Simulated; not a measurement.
# Sr2Ru2O4, PBE with spin-orbit coupling: a self-consistent calculation at fixed positions

Program: an electronic-structure code (development build), plane waves with its own PAW datasets. The cell is a known structure type with other elements put in, then strained and with its atoms displaced. It was generated, and needn't be a real material.

## Input

Lengths are in Å, energies in eV and positions fractional. Keys for the starting density, mixing and convergence are left out.

```yaml
crystal:
  lattice:
    - [3.363454, 0.078731, -0.160166]
    - [1.501862, -7.914073, -0.008276]
    - [0.175105, 0.034363, -3.999357]
  atoms:
    - { symbol: Sr, position: [0.293631, 0.340508, 0.780384] }
    - { symbol: Sr, position: [0.679278, 0.670153, 0.236201] }
    - { symbol: Ru, position: [0.071716, 0.890519, 0.742216] }
    - { symbol: Ru, position: [0.94429, 0.124705, 0.222216] }
    - { symbol: O, position: [0.929058, 0.108121, 0.767943] }
    - { symbol: O, position: [0.032883, 0.888427, 0.251055] }
    - { symbol: O, position: [0.141689, 0.645438, 0.762034] }
    - { symbol: O, position: [0.820444, 0.352793, 0.2461] }
kpoints:
  mp_grid: { grid: [5, 3, 5], shift: [0.5, 0.0, 0.5] }
magnetization:
  noncollinear: true
  spin_orbit: true
scf:
  occupations: { method: gaussian, width: 0.0471 }
hamiltonian:
  pseudopotentials: { kind: paw_fr }
  xc: pbe
basis:
  ecutwfc: 420
```

## Result

- Free energy: -21119.0484 eV per cell, -2639.8810 eV per atom (its zero depends on the PAW datasets)
- Energy extrapolated to zero smearing: -21119.0424 eV per cell
- Valence electrons: 76
- k-points at the start of the run: 38
- Spin: spinor wavefunctions, with every site's spin moment under 0.01 μB

Electrons near each atom are the smooth valence density's integral over a sphere (radii in Å: Sr 1.40, Ru 1.40, O 0.95). The spheres may overlap, only waves up to 11 Å⁻¹ are summed, and the values aren't ionic charges.

| Atom | Electrons |
|---|---|
| Sr 1 | 8.30 |
| Sr 2 | 8.30 |
| Ru 3 | 16.13 |
| Ru 4 | 16.22 |
| O 5 | 5.99 |
| O 6 | 5.87 |
| O 7 | 5.73 |
| O 8 | 5.79 |

Long-wave Fourier components of the smooth valence density, as its integral over the cell times exp(-iG·r), in electrons:

| h k l | d, Å | Re | Im |
|---|---|---|---|
| 0 1 0 | 7.946 | 14.8 | -0.65 |
| 0 0 1 | 3.986 | 4.26 | -0.02 |
| 0 2 0 | 3.973 | -4.48 | 0.18 |
| 0 1 -1 | 3.584 | 7.11 | -2.86 |
| 0 1 1 | 3.543 | -6.60 | -1.84 |
| 1 0 0 | 3.309 | 29.0 | 0.34 |
| 1 1 0 | 3.249 | 24.4 | -0.67 |
| 1 -1 0 | 2.891 | 12.3 | 0.53 |
| 0 2 -1 | 2.835 | 8.15 | -4.91 |
| 0 2 1 | 2.794 | -9.24 | 0.21 |
| 1 2 0 | 2.776 | 12.7 | -1.53 |
| 1 0 1 | 2.670 | 19.8 | 1.23 |
| 0 3 0 | 2.649 | 1.41 | 0.73 |
| 1 1 1 | 2.630 | -15.5 | -0.59 |

A later search on this cell and these settings reached a state 8.1 meV per atom lower, so the state above isn't the ground state.
